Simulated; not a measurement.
# Ge4, r2SCAN: a self-consistent calculation at fixed positions

Program: an electronic-structure code (development build), plane waves with its own PAW datasets. The cell is strained, with displaced atoms. It was generated, and needn't be a real material.

## Input

Lengths are in Å, energies in eV and positions fractional. Keys for the starting density, mixing and convergence are left out.

```yaml
crystal:
  lattice:
    - [-2.849258, 5.540233, 2.771637]
    - [2.788414, -0.011424, 2.733641]
    - [2.735574, 2.692567, 0.041416]
  atoms:
    - { symbol: Ge, position: [0.957226, 0.024, 0.998594] }
    - { symbol: Ge, position: [0.494517, 0.49934, 0.00023] }
    - { symbol: Ge, position: [0.113452, 0.405349, 0.209316] }
    - { symbol: Ge, position: [0.604403, 0.848058, 0.298593] }
kpoints:
  mp_grid: { grid: [3, 6, 6], shift: [0.0, 0.5, 0.0] }
magnetization:
  spin_polarized: false
scf:
  occupations: { method: cold, width: 0.0126 }
  lower_state_search: "off"
hamiltonian:
  pseudopotentials: { kind: paw }
  xc: r2scan
basis:
  ecutwfc: 500
```

## Result

- Free energy: -17210.8602 eV per cell, -4302.7150 eV per atom (its zero depends on the PAW datasets)
- Energy extrapolated to zero smearing: -17210.8602 eV per cell
- Valence electrons: 56
- k-points at the start of the run: 54
- Spin: not polarised

Electrons near each atom are the smooth valence density's integral over a sphere (radii in Å: Ge 1.40). The spheres may overlap, only waves up to 11 Å⁻¹ are summed, and the values aren't ionic charges.

| Atom | Electrons |
|---|---|
| Ge 1 | 13.29 |
| Ge 2 | 13.37 |
| Ge 3 | 13.14 |
| Ge 4 | 13.45 |

Long-wave Fourier components of the smooth valence density, as its integral over the cell times exp(-iG·r), in electrons:

| h k l | d, Å | Re | Im |
|---|---|---|---|
| 1 0 0 | 6.431 | -0.84 | 2.35 |
| 0 1 1 | 3.324 | -1.58 | -2.87 |
| 0 1 0 | 3.286 | -2.63 | 1.03 |
| 1 0 1 | 3.251 | 3.45 | -0.83 |
| 2 0 0 | 3.215 | 22.8 | -13.9 |
| 1 -1 0 | 3.185 | 17.0 | 24.1 |
| 1 1 1 | 3.169 | 18.6 | 21.6 |
| 0 0 1 | 3.105 | 19.3 | -19.0 |
| 1 -1 -1 | 2.776 | -0.44 | 1.47 |
| 2 0 1 | 2.733 | -0.62 | 2.23 |
| 1 1 0 | 2.722 | 0.40 | -0.20 |
| 2 -1 0 | 2.557 | -3.85 | 6.15 |
| 2 1 1 | 2.523 | -1.33 | 3.14 |
| 1 0 -1 | 2.491 | 3.81 | -1.34 |

This state isn't known to be the ground state.
